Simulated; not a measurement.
# Tl3Lu, a composed functional: a self-consistent calculation at fixed positions

Program: an electronic-structure code (development build), plane waves with its own PAW datasets. The cell is a slab in vacuum. It was generated, and needn't be a real material.

## Input

Lengths are in Å, energies in eV and positions fractional. Keys for the starting density, mixing and convergence are left out.

```yaml
crystal:
  lattice:
    - [4.629301, 0.0, 0.0]
    - [0.12783, 4.505637, 0.0]
    - [0.0, 0.0, 19.38754746]
  atoms:
    - { symbol: Tl, position: [0.986774, 0.491874, 0.56031654] }
    - { symbol: Tl, position: [0.49067, 0.981508, 0.56157425] }
    - { symbol: Tl, position: [0.499472, 0.506913, 0.43842575] }
    - { symbol: Lu, position: [0.988493, 0.000839, 0.44061521] }
kpoints:
  mp_grid: { grid: [4, 4, 1], shift: [0.5, 0.5, 0.0] }
magnetization:
  spin_polarized: false
scf:
  occupations: { method: fermi_dirac, width: 0.1012 }
  lower_state_search: "off"
hamiltonian:
  pseudopotentials: { kind: paw }
  xc: { exchange: r2scan, correlation: pbesol }
efield:
  axis: 3
  dipole_correction: true
basis:
  ecutwfc: 500
```

## Result

- Free energy: -49173.0139 eV per cell, -12293.2535 eV per atom (its zero depends on the PAW datasets)
- Energy extrapolated to zero smearing: -49172.9781 eV per cell
- Valence electrons: 64
- k-points at the start of the run: 8
- Spin: not polarised

Electrons near each atom are the smooth valence density's integral over a sphere (radii in Å: Tl 1.40, Lu 1.40). The spheres may overlap, only waves up to 11 Å⁻¹ are summed, and the values aren't ionic charges.

| Atom | Electrons |
|---|---|
| Tl 1 | 11.30 |
| Tl 2 | 11.30 |
| Tl 3 | 11.38 |
| Lu 4 | 22.68 |

Long-wave Fourier components of the smooth valence density, as its integral over the cell times exp(-iG·r), in electrons:

| h k l | d, Å | Re | Im |
|---|---|---|---|
| 0 0 1 | 19.387 | -58.5 | -4.25 |
| 0 0 2 | 9.694 | 43.6 | 7.83 |
| 0 0 3 | 6.463 | -23.4 | -10.2 |
| 0 0 4 | 4.847 | 2.71 | 11.2 |
| 1 0 0 | 4.627 | 10.7 | 1.69 |
| 0 1 0 | 4.506 | 10.7 | 0.92 |
| 1 0 1 | 4.501 | -9.60 | -5.33 |
| 1 0 -1 | 4.501 | -10.5 | 2.20 |
| 0 1 1 | 4.389 | -10.1 | -4.49 |
| 0 1 -1 | 4.389 | -9.86 | 2.81 |
| 1 0 2 | 4.176 | 7.36 | 8.25 |
| 1 0 -2 | 4.176 | 8.97 | -5.83 |
| 0 1 2 | 4.086 | 8.17 | 7.49 |
| 0 1 -2 | 4.086 | 7.75 | -6.26 |

This state isn't known to be the ground state.
